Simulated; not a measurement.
# I2Cd, a composed functional: a self-consistent calculation at fixed positions

Program: an electronic-structure code (development build), plane waves with its own PAW datasets. The cell is a crystal's, with a point defect. It was generated, and needn't be a real material.

## Input

Lengths are in Å, energies in eV and positions fractional. Keys for the starting density, mixing and convergence are left out.

```yaml
crystal:
  lattice:
    - [4.187617, 0.037858, -0.032763]
    - [-2.061023, 3.626, 0.00392]
    - [-0.053712, -0.02359, 7.041098]
  atoms:
    - { symbol: I, position: [0.012092, 0.029311, 0.043203] }
    - { symbol: Cd, position: [0.30358, 0.689092, 0.214885] }
    - { symbol: I, position: [0.671746, 0.331567, 0.751494] }
kpoints:
  mp_grid: { grid: [5, 5, 3], shift: [0.5, 0.0, 0.5] }
magnetization:
  spin_polarized: false
scf:
  occupations: { method: cold, width: 0.2542 }
  lower_state_search: "off"
hamiltonian:
  pseudopotentials: { kind: paw }
  xc: { exchange: r2scan, correlation: pbe }
basis:
  ecutwfc: 500
```

## Result

- Free energy: -23322.1081 eV per cell, -7774.0360 eV per atom (its zero depends on the PAW datasets)
- Energy extrapolated to zero smearing: -23322.1081 eV per cell
- Valence electrons: 54
- k-points at the start of the run: 38
- Spin: not polarised

Electrons near each atom are the smooth valence density's integral over a sphere (radii in Å: I 1.40, Cd 1.40). The spheres may overlap, only waves up to 11 Å⁻¹ are summed, and the values aren't ionic charges.

| Atom | Electrons |
|---|---|
| I 1 | 15.19 |
| Cd 2 | 18.73 |
| I 3 | 15.14 |

Long-wave Fourier components of the smooth valence density, as its integral over the cell times exp(-iG·r), in electrons:

| h k l | d, Å | Re | Im |
|---|---|---|---|
| 0 0 1 | 7.040 | 18.7 | -6.48 |
| 1 0 0 | 3.659 | 1.16 | -4.66 |
| 0 1 0 | 3.644 | 0.14 | 1.50 |
| 1 -1 0 | 3.603 | -5.95 | 1.18 |
| 0 0 2 | 3.520 | -15.2 | -12.2 |
| 1 0 -1 | 3.269 | 32.1 | -0.12 |
| 0 1 -1 | 3.245 | -12.7 | 4.00 |
| 0 1 1 | 3.228 | 30.4 | -2.14 |
| 1 0 1 | 3.225 | -13.5 | -7.12 |
| 1 -1 -1 | 3.220 | -10.6 | 1.45 |
| 1 -1 1 | 3.194 | 26.0 | 4.68 |
| 1 0 -2 | 2.558 | 20.5 | 4.95 |
| 0 1 -2 | 2.540 | 11.3 | -1.27 |
| 1 -1 -2 | 2.530 | 15.9 | 1.62 |

This state isn't known to be the ground state.
